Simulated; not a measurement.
# Cd2Te2, a composed functional: a self-consistent calculation at fixed positions

Program: an electronic-structure code (development build), plane waves with its own PAW datasets. The cell is strained, with displaced atoms. It was generated, and needn't be a real material.

## Input

Lengths are in Å, energies in eV and positions fractional. Keys for the starting density, mixing and convergence are left out.

```yaml
crystal:
  lattice:
    - [-3.412531, 0.094263, 3.201655]
    - [3.460529, 0.043875, 3.249654]
    - [-0.050388, 6.597162, 0.138138]
  atoms:
    - { symbol: Cd, position: [0.995584, 0.020903, 0.985096] }
    - { symbol: Cd, position: [0.499025, 0.534496, 0.478203] }
    - { symbol: Te, position: [0.00457, 0.506817, 0.241665] }
    - { symbol: Te, position: [0.526165, 0.965732, 0.741661] }
kpoints:
  mp_grid: { grid: [4, 4, 3], shift: [0.0, 0.5, 0.0] }
magnetization:
  spin_polarized: false
scf:
  occupations: { method: fermi_dirac }
  lower_state_search: "off"
hamiltonian:
  pseudopotentials: { kind: paw }
  xc: { exchange: rpw86, correlation: pbe }
basis:
  ecutwfc: 420
```

## Result

- Free energy: -30667.9509 eV per cell, -7666.9877 eV per atom (its zero depends on the PAW datasets)
- Energy extrapolated to zero smearing: -30667.9506 eV per cell
- Valence electrons: 72
- k-points at the start of the run: 24
- Spin: not polarised

Electrons near each atom are the smooth valence density's integral over a sphere (radii in Å: Cd 1.40, Te 1.40). The spheres may overlap, only waves up to 11 Å⁻¹ are summed, and the values aren't ionic charges.

| Atom | Electrons |
|---|---|
| Cd 1 | 18.68 |
| Cd 2 | 18.71 |
| Te 3 | 14.13 |
| Te 4 | 14.14 |

Long-wave Fourier components of the smooth valence density, as its integral over the cell times exp(-iG·r), in electrons:

| h k l | d, Å | Re | Im |
|---|---|---|---|
| 0 0 1 | 6.592 | 0.09 | -0.76 |
| 0 1 0 | 4.737 | -0.03 | 4.64 |
| 1 0 0 | 4.667 | 0.15 | 2.06 |
| 1 0 1 | 3.885 | 29.7 | -18.6 |
| 0 1 1 | 3.885 | 27.8 | 20.6 |
| 0 1 -1 | 3.810 | 30.1 | -31.0 |
| 1 0 -1 | 3.737 | 33.5 | 18.9 |
| 1 -1 0 | 3.436 | 8.38 | 9.26 |
| 0 0 2 | 3.296 | 7.53 | 4.39 |
| 1 1 0 | 3.223 | 7.86 | -4.20 |
| 1 -1 1 | 3.066 | -3.26 | -0.91 |
| 1 -1 -1 | 3.028 | 3.63 | -1.14 |
| 1 1 1 | 2.945 | 1.17 | 0.90 |
| 1 1 -1 | 2.848 | -0.56 | 1.95 |

This state isn't known to be the ground state.
